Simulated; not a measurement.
# Mn2ErGe2, PBE: a self-consistent calculation at fixed positions

Program: an electronic-structure code (development build), plane waves with its own PAW datasets. The cell is a known structure type with other elements put in, then strained and with its atoms displaced. It was generated, and needn't be a real material.

## Input

Lengths are in Å, energies in eV and positions fractional. Keys for the starting density, mixing and convergence are left out.

```yaml
crystal:
  lattice:
    - [-0.092738, 3.975246, -0.030582]
    - [4.000327, -0.092738, -0.05688]
    - [2.027385, 1.980821, -5.199765]
  atoms:
    - { symbol: Mn, position: [0.397736, 0.389161, 0.234984] }
    - { symbol: Mn, position: [0.63098, 0.608974, 0.764804] }
    - { symbol: Er, position: [0.99577, 0.994756, 0.017793] }
    - { symbol: Ge, position: [0.778962, 0.238467, 0.498655] }
    - { symbol: Ge, position: [0.239502, 0.726832, 0.491019] }
kpoints:
  mp_grid: { grid: [5, 5, 4], shift: [0.5, 0.5, 0.5] }
magnetization:
  spin_polarized: false
scf:
  occupations: { method: fermi_dirac }
  lower_state_search: "off"
hamiltonian:
  pseudopotentials: { kind: paw }
  xc: pbe
basis:
  ecutwfc: 420
```

## Result

- Free energy: -28473.4364 eV per cell, -5694.6873 eV per atom (its zero depends on the PAW datasets)
- Energy extrapolated to zero smearing: -28473.0931 eV per cell
- Valence electrons: 80
- k-points at the start of the run: 50
- Spin: not polarised

Electrons near each atom are the smooth valence density's integral over a sphere (radii in Å: Mn 1.40, Er 1.40, Ge 1.40). The spheres may overlap, only waves up to 11 Å⁻¹ are summed, and the values aren't ionic charges.

| Atom | Electrons |
|---|---|
| Mn 1 | 14.92 |
| Mn 2 | 14.83 |
| Er 3 | 20.04 |
| Ge 4 | 13.33 |
| Ge 5 | 13.35 |

Long-wave Fourier components of the smooth valence density, as its integral over the cell times exp(-iG·r), in electrons:

| h k l | d, Å | Re | Im |
|---|---|---|---|
| 0 0 1 | 5.154 | -3.13 | -2.88 |
| 0 1 1 | 3.763 | 1.10 | -1.22 |
| 1 0 1 | 3.727 | -4.05 | 0.24 |
| 0 1 0 | 3.690 | -2.48 | 0.36 |
| 1 0 0 | 3.686 | 1.70 | 1.85 |
| 1 -1 0 | 2.885 | 15.8 | 1.12 |
| 1 1 1 | 2.753 | 15.2 | -3.91 |
| 0 1 2 | 2.643 | 23.9 | -2.73 |
| 1 0 2 | 2.620 | 27.5 | -3.60 |
| 1 0 -1 | 2.578 | 22.4 | 0.93 |
| 0 0 2 | 2.577 | 11.8 | -1.80 |
| 0 1 -1 | 2.569 | 23.7 | 1.93 |
| 1 -1 -1 | 2.527 | 30.6 | -2.17 |
| 1 -1 1 | 2.508 | 32.2 | -4.07 |

This state isn't known to be the ground state.
